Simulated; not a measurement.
# Ag2As4Ce2, PBE: a self-consistent calculation at fixed positions

Program: an electronic-structure code (development build), plane waves with its own PAW datasets. The cell is a slab in vacuum. It was generated, and needn't be a real material.

## Input

Lengths are in Å, energies in eV and positions fractional. Keys for the starting density, mixing and convergence are left out.

```yaml
crystal:
  lattice:
    - [5.807198, 0.0, 0.0]
    - [-0.473497, -10.507476, 0.0]
    - [0.0, 0.0, 18.70745852]
  atoms:
    - { symbol: Ag, position: [0.343364, 0.986338, 0.52599006] }
    - { symbol: Ag, position: [0.817506, 0.006718, 0.54563577] }
    - { symbol: As, position: [0.130702, 0.165295, 0.46578598] }
    - { symbol: As, position: [0.609288, 0.829134, 0.46593194] }
    - { symbol: Ce, position: [0.097964, 0.741799, 0.46721106] }
    - { symbol: Ce, position: [0.625917, 0.26329, 0.45436423] }
    - { symbol: As, position: [0.343246, 0.50333, 0.5399297] }
    - { symbol: As, position: [0.843907, 0.486017, 0.53401876] }
kpoints:
  mp_grid: { grid: [3, 2, 1], shift: [0.5, 0.5, 0.0] }
magnetization:
  spin_polarized: false
scf:
  occupations: { method: fermi_dirac }
  lower_state_search: "off"
hamiltonian:
  pseudopotentials: { kind: paw }
  xc: pbe
efield:
  axis: 3
  dipole_correction: true
  amplitude: -0.198
basis:
  ecutwfc: 420
```

## Result

- Free energy: -47754.3860 eV per cell, -5969.2982 eV per atom (its zero depends on the PAW datasets)
- Energy extrapolated to zero smearing: -47754.0323 eV per cell
- Valence electrons: 122
- k-points at the start of the run: 3
- Spin: not polarised

Electrons near each atom are the smooth valence density's integral over a sphere (radii in Å: Ag 1.40, As 1.40, Ce 1.40). The spheres may overlap, only waves up to 11 Å⁻¹ are summed, and the values aren't ionic charges.

| Atom | Electrons |
|---|---|
| Ag 1 | 18.09 |
| Ag 2 | 17.97 |
| As 3 | 13.91 |
| As 4 | 13.96 |
| Ce 5 | 9.25 |
| Ce 6 | 9.25 |
| As 7 | 13.65 |
| As 8 | 13.75 |

Long-wave Fourier components of the smooth valence density, as its integral over the cell times exp(-iG·r), in electrons:

| h k l | d, Å | Re | Im |
|---|---|---|---|
| 0 0 1 | 18.707 | -117 | 3.45 |
| 0 1 0 | 10.508 | 20.4 | 0.10 |
| 0 0 2 | 9.354 | 103 | -6.74 |
| 0 1 1 | 9.161 | -20.3 | -1.70 |
| 0 1 -1 | 9.161 | -19.1 | 1.06 |
| 0 1 2 | 6.987 | 18.7 | 3.45 |
| 0 1 -2 | 6.987 | 16.7 | -1.65 |
| 0 0 3 | 6.236 | -82.5 | 9.65 |
| 1 0 0 | 5.801 | -2.62 | 1.13 |
| 1 0 1 | 5.541 | 1.34 | 0.02 |
| 1 0 -1 | 5.541 | 3.80 | -1.36 |
| 0 1 3 | 5.363 | -15.7 | -5.10 |
| 0 1 -3 | 5.363 | -13.7 | 1.80 |
| 0 2 0 | 5.254 | 28.5 | 3.20 |

This state isn't known to be the ground state.
